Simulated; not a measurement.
# Zr4Te2S2, r2SCAN: a self-consistent calculation at fixed positions

Program: an electronic-structure code (development build), plane waves with its own PAW datasets. The cell is a known structure type with other elements put in, at an estimated volume. It was generated, and needn't be a real material.

## Input

Lengths are in Å, energies in eV and positions fractional. Keys for the starting density, mixing and convergence are left out.

```yaml
crystal:
  lattice:
    - [1.915765, 3.318199, 0.0]
    - [-1.915765, 3.318199, 0.0]
    - [0.0, 0.0, 13.66308]
  atoms:
    - { symbol: Zr, position: [0.33333, 0.33334, 0.099] }
    - { symbol: Zr, position: [0.66666, 0.66667, 0.599] }
    - { symbol: Zr, position: [0.33333, 0.33334, 0.401] }
    - { symbol: Zr, position: [0.66667, 0.66667, 0.901] }
    - { symbol: Te, position: [0.0, 0.0, 0.0] }
    - { symbol: Te, position: [0.0, 0.0, 0.5] }
    - { symbol: S, position: [0.66667, 0.66666, 0.25] }
    - { symbol: S, position: [0.33334, 0.33333, 0.75] }
kpoints:
  mp_grid: { grid: [5, 5, 2], shift: [0.0, 0.0, 0.0] }
magnetization:
  spin_polarized: false
scf:
  occupations: { method: fermi_dirac, width: 0.0948 }
  lower_state_search: "off"
hamiltonian:
  pseudopotentials: { kind: paw }
  xc: r2scan
basis:
  ecutwfc: 500
```

## Result

- Free energy: -32584.9820 eV per cell, -4073.1227 eV per atom (its zero depends on the PAW datasets)
- Energy extrapolated to zero smearing: -32584.9263 eV per cell
- Valence electrons: 92
- k-points at the start of the run: 10
- Spin: not polarised

Electrons near each atom are the smooth valence density's integral over a sphere (radii in Å: Zr 1.40, Te 1.40, S 1.32). The spheres may overlap, only waves up to 11 Å⁻¹ are summed, and the values aren't ionic charges.

| Atom | Electrons |
|---|---|
| Zr 1 | 10.24 |
| Zr 2 | 10.24 |
| Zr 3 | 10.24 |
| Zr 4 | 10.24 |
| Te 5 | 14.90 |
| Te 6 | 14.90 |
| S 7 | 5.25 |
| S 8 | 5.25 |

Long-wave Fourier components of the smooth valence density, as its integral over the cell times exp(-iG·r), in electrons:

| h k l | d, Å | Re | Im |
|---|---|---|---|
| 0 0 2 | 6.832 | 31.2 | 0.00 |
| 0 0 4 | 3.416 | 6.26 | 0.00 |
| 0 1 0 | 3.318 | 4.21 | 0.00 |
| 1 1 0 | 3.318 | 4.21 | 0.00 |
| 1 0 0 | 3.318 | 4.21 | 0.00 |
| 0 1 1 | 3.224 | -7.68 | 0.00 |
| 0 1 -1 | 3.224 | 7.68 | 0.00 |
| 1 1 1 | 3.224 | 7.68 | 0.00 |
| 1 1 -1 | 3.224 | -7.68 | 0.00 |
| 1 0 1 | 3.224 | -7.68 | 0.00 |
| 1 0 -1 | 3.224 | 7.68 | 0.00 |
| 0 1 2 | 2.985 | 17.4 | 0.00 |
| 0 1 -2 | 2.985 | 17.4 | 0.00 |
| 1 0 2 | 2.985 | 17.4 | 0.00 |

This state isn't known to be the ground state.
